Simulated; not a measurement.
# GeRh5, HSE06: a self-consistent calculation at fixed positions

Program: an electronic-structure code (development build), plane waves with its own PAW datasets. The cell is a known structure type with other elements put in, at an estimated volume. It was generated, and needn't be a real material.

## Input

Lengths are in Å, energies in eV and positions fractional. Keys for the starting density, mixing and convergence are left out.

```yaml
crystal:
  lattice:
    - [2.511986, 4.350882, 0.0]
    - [-2.511986, 4.350882, 0.0]
    - [0.0, 0.0, 4.198059]
  atoms:
    - { symbol: Ge, position: [0.0, 0.0, 0.0] }
    - { symbol: Rh, position: [0.5, 0.5, 0.5] }
    - { symbol: Rh, position: [0.5, 0.0, 0.5] }
    - { symbol: Rh, position: [0.0, 0.5, 0.5] }
    - { symbol: Rh, position: [0.3333, 0.3334, 0.0] }
    - { symbol: Rh, position: [0.6666, 0.6667, 0.0] }
kpoints:
  mp_grid: { grid: [3, 3, 3], shift: [0, 0, 0] }
magnetization:
  spin_polarized: false
scf:
  occupations: { method: fermi_dirac, width: 0.033 }
hamiltonian:
  pseudopotentials: { kind: paw }
  xc: hse06
basis:
  ecutwfc: 420
```

## Result

The hybrid ran on the mesh above. Its free energy and density were then corrected to a 4×4×4 mesh, by adding the change that a PBE run showed between the two meshes.

- Free energy: -36316.8143 eV per cell, -6052.8024 eV per atom (its zero depends on the PAW datasets)
- Valence electrons: 99
- k-points at the start of the run: 8
- Spin: not polarised

Electrons near each atom are the smooth valence density's integral over a sphere (radii in Å: Ge 1.40, Rh 1.40). The spheres may overlap, only waves up to 11 Å⁻¹ are summed, and the values aren't ionic charges.

| Atom | Electrons |
|---|---|
| Ge 1 | 12.47 |
| Rh 2 | 16.66 |
| Rh 3 | 16.66 |
| Rh 4 | 16.66 |
| Rh 5 | 16.51 |
| Rh 6 | 16.51 |

Long-wave Fourier components of the smooth valence density, as its integral over the cell times exp(-iG·r), in electrons:

| h k l | d, Å | Re | Im |
|---|---|---|---|
| 0 1 0 | 4.351 | -15.6 | 0.00 |
| 1 0 0 | 4.351 | -15.6 | 0.00 |
| 1 1 0 | 4.351 | -15.6 | 0.00 |
| 0 0 1 | 4.198 | -2.02 | 0.00 |
| 0 1 1 | 3.021 | 9.52 | 0.00 |
| 0 1 -1 | 3.021 | 9.52 | 0.00 |
| 1 0 1 | 3.021 | 9.52 | 0.00 |
| 1 0 -1 | 3.021 | 9.52 | 0.00 |
| 1 1 1 | 3.021 | 9.53 | 0.00 |
| 1 1 -1 | 3.021 | 9.53 | 0.00 |
| 1 -1 0 | 2.512 | 17.4 | 0.01 |
| 1 2 0 | 2.512 | 17.4 | -0.01 |
| 2 1 0 | 2.512 | 17.4 | 0.01 |
| 0 2 0 | 2.175 | 22.8 | 0.00 |

This state isn't known to be the ground state.
